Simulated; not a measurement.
# Ta2Er2O8, r2SCAN: a self-consistent calculation at fixed positions

Program: an electronic-structure code (development build), plane waves with its own PAW datasets. The cell is a slab in vacuum. It was generated, and needn't be a real material.

## Input

Lengths are in Å, energies in eV and positions fractional. Keys for the starting density, mixing and convergence are left out.

```yaml
crystal:
  lattice:
    - [5.065239, 0.0, 0.0]
    - [0.202966, -5.524242, 0.0]
    - [0.0, 0.0, 21.50522845]
  atoms:
    - { symbol: Ta, position: [0.001445, 0.308766, 0.39757885] }
    - { symbol: Ta, position: [0.961729, 0.686441, 0.51935141] }
    - { symbol: Er, position: [0.485658, 0.764138, 0.39525272], spin: 3.0 }
    - { symbol: Er, position: [0.452894, 0.226519, 0.5197358], spin: 3.0 }
    - { symbol: O, position: [0.242883, 0.42938, 0.4554503] }
    - { symbol: O, position: [0.678922, 0.426113, 0.58257513] }
    - { symbol: O, position: [0.717607, 0.568984, 0.45676552] }
    - { symbol: O, position: [0.230961, 0.547989, 0.57764212] }
    - { symbol: O, position: [0.199319, 0.059853, 0.60474728] }
    - { symbol: O, position: [0.73987, 0.077307, 0.43284571] }
    - { symbol: O, position: [0.703471, 0.902293, 0.55442796] }
    - { symbol: O, position: [0.227317, 0.908082, 0.47957079] }
kpoints:
  mp_grid: { grid: [4, 3, 1], shift: [0.0, 0.0, 0.0] }
magnetization:
  spin_polarized: true
scf:
  occupations: { method: fermi_dirac, width: 0.0941 }
hamiltonian:
  pseudopotentials: { kind: paw }
  xc: r2scan
efield:
  axis: 3
  dipole_correction: true
basis:
  ecutwfc: 500
```

## Result

- Free energy: -48636.5360 eV per cell, -4053.0447 eV per atom (its zero depends on the PAW datasets)
- Energy extrapolated to zero smearing: -48636.5044 eV per cell
- Valence electrons: 118
- k-points at the start of the run: 7
- Spin: collinear
- Total spin moment of the cell: about 8.0 μB

Electrons near each atom are the smooth valence density's integral over a sphere (radii in Å: Ta 1.40, Er 1.40, O 0.95). The spheres may overlap, only waves up to 11 Å⁻¹ are summed, and the values aren't ionic charges. The spin moments are the program's own, from other spheres that don't overlap.

| Atom | Electrons | Spin moment, μB |
|---|---|---|
| Ta 1 | 11.16 | -0.23 |
| Ta 2 | 11.55 | -0.02 |
| Er 3 | 19.88 | 2.78 |
| Er 4 | 20.09 | 2.93 |
| O 5 | 5.84 | 0.00 |
| O 6 | 5.41 | 0.84 |
| O 7 | 5.83 | -0.06 |
| O 8 | 5.55 | 0.31 |
| O 9 | 5.11 | 1.66 |
| O 10 | 5.66 | 0.04 |
| O 11 | 5.67 | 0.14 |
| O 12 | 5.71 | -0.01 |

Long-wave Fourier components of the smooth valence density, as its integral over the cell times exp(-iG·r), in electrons:

| h k l | d, Å | Re | Im |
|---|---|---|---|
| 0 0 1 | 21.505 | -105 | -11.6 |
| 0 0 2 | 10.753 | 72.7 | 16.4 |
| 0 0 3 | 7.168 | -33.4 | -12.0 |
| 0 1 0 | 5.524 | -4.38 | 0.79 |
| 0 0 4 | 5.376 | 1.41 | 1.21 |
| 0 1 1 | 5.351 | 10.6 | 1.36 |
| 0 1 -1 | 5.351 | -2.71 | -0.31 |
| 1 0 0 | 5.062 | -18.6 | -5.15 |
| 1 0 1 | 4.927 | 18.8 | 8.38 |
| 1 0 -1 | 4.927 | 14.6 | 0.39 |
| 0 1 2 | 4.914 | -13.3 | -4.87 |
| 0 1 -2 | 4.914 | 7.70 | -2.92 |
| 1 0 2 | 4.580 | -15.1 | -8.37 |
| 1 0 -2 | 4.580 | -8.40 | 3.03 |

This state isn't known to be the ground state. An open f shell has many self-consistent states, and a run often ends in a higher one.
